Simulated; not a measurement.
# Cu6S8P2, r2SCAN: a self-consistent calculation at fixed positions

Program: an electronic-structure code (development build), plane waves with its own PAW datasets. The cell is strained, with displaced atoms. It was generated, and needn't be a real material.

## Input

Lengths are in Å, energies in eV and positions fractional. Keys for the starting density, mixing and convergence are left out.

```yaml
crystal:
  lattice:
    - [7.261389, -0.055736, -0.18694]
    - [-0.048502, 6.30009, -0.01398]
    - [-0.156221, -0.013425, 5.830534]
  atoms:
    - { symbol: Cu, position: [0.502074, 0.34242, 0.583691] }
    - { symbol: Cu, position: [0.999326, 0.660044, 0.091595] }
    - { symbol: Cu, position: [0.248557, 0.830606, 0.570146] }
    - { symbol: Cu, position: [0.257129, 0.17983, 0.069295] }
    - { symbol: Cu, position: [0.745017, 0.8251, 0.571432] }
    - { symbol: Cu, position: [0.745426, 0.178213, 0.063565] }
    - { symbol: S, position: [0.24226, 0.168779, 0.703889] }
    - { symbol: S, position: [0.264362, 0.852601, 0.192936] }
    - { symbol: S, position: [0.768802, 0.165326, 0.704907] }
    - { symbol: S, position: [0.734303, 0.846198, 0.188439] }
    - { symbol: S, position: [0.995103, 0.314617, 0.231146] }
    - { symbol: S, position: [0.493604, 0.668128, 0.751288] }
    - { symbol: S, position: [0.995366, 0.62511, 0.702948] }
    - { symbol: S, position: [0.503703, 0.375983, 0.198899] }
    - { symbol: P, position: [0.008781, 0.322086, 0.58602] }
    - { symbol: P, position: [0.509241, 0.682061, 0.084769] }
kpoints:
  mp_grid: { grid: [3, 3, 3], shift: [0.0, 0.0, 0.5] }
magnetization:
  spin_polarized: false
scf:
  occupations: { method: gaussian, width: 0.1694 }
  lower_state_search: "off"
hamiltonian:
  pseudopotentials: { kind: paw }
  xc: r2scan
basis:
  ecutwfc: 500
```

## Result

- Free energy: -48557.3826 eV per cell, -3034.8364 eV per atom (its zero depends on the PAW datasets)
- Energy extrapolated to zero smearing: -48557.3826 eV per cell
- Valence electrons: 172
- k-points at the start of the run: 14
- Spin: not polarised

Electrons near each atom are the smooth valence density's integral over a sphere (radii in Å: Cu 1.40, S 1.32, P 1.39). The spheres may overlap, only waves up to 11 Å⁻¹ are summed, and the values aren't ionic charges.

| Atom | Electrons |
|---|---|
| Cu 1 | 18.78 |
| Cu 2 | 18.70 |
| Cu 3 | 18.82 |
| Cu 4 | 19.05 |
| Cu 5 | 18.78 |
| Cu 6 | 19.12 |
| S 7 | 5.76 |
| S 8 | 5.60 |
| S 9 | 5.68 |
| S 10 | 5.77 |
| S 11 | 5.69 |
| S 12 | 5.79 |
| S 13 | 5.64 |
| S 14 | 5.69 |
| P 15 | 5.47 |
| P 16 | 5.68 |

Long-wave Fourier components of the smooth valence density, as the integral over the cell of the density times exp(-iG·r), in electrons:

| h k l | d, Å | Re | Im |
|---|---|---|---|
| 1 0 0 | 7.253 | -1.83 | 0.50 |
| 0 1 0 | 6.300 | 8.72 | -1.25 |
| 0 0 1 | 5.824 | 1.46 | 0.51 |
| 1 -1 0 | 4.793 | 0.19 | -21.3 |
| 1 1 0 | 4.720 | -0.65 | 19.8 |
| 1 0 -1 | 4.663 | 20.3 | 13.7 |
| 1 0 1 | 4.429 | 19.6 | -12.4 |
| 0 1 -1 | 4.288 | 7.06 | -23.4 |
| 0 1 1 | 4.266 | -7.55 | -23.0 |
| 1 -1 -1 | 3.758 | -10.8 | -6.72 |
| 1 1 -1 | 3.737 | -12.6 | -6.22 |
| 1 -1 1 | 3.646 | -13.4 | 6.95 |
| 2 0 0 | 3.627 | -26.7 | -0.65 |
| 1 1 1 | 3.601 | -11.2 | 8.66 |

This state isn't known to be the ground state.
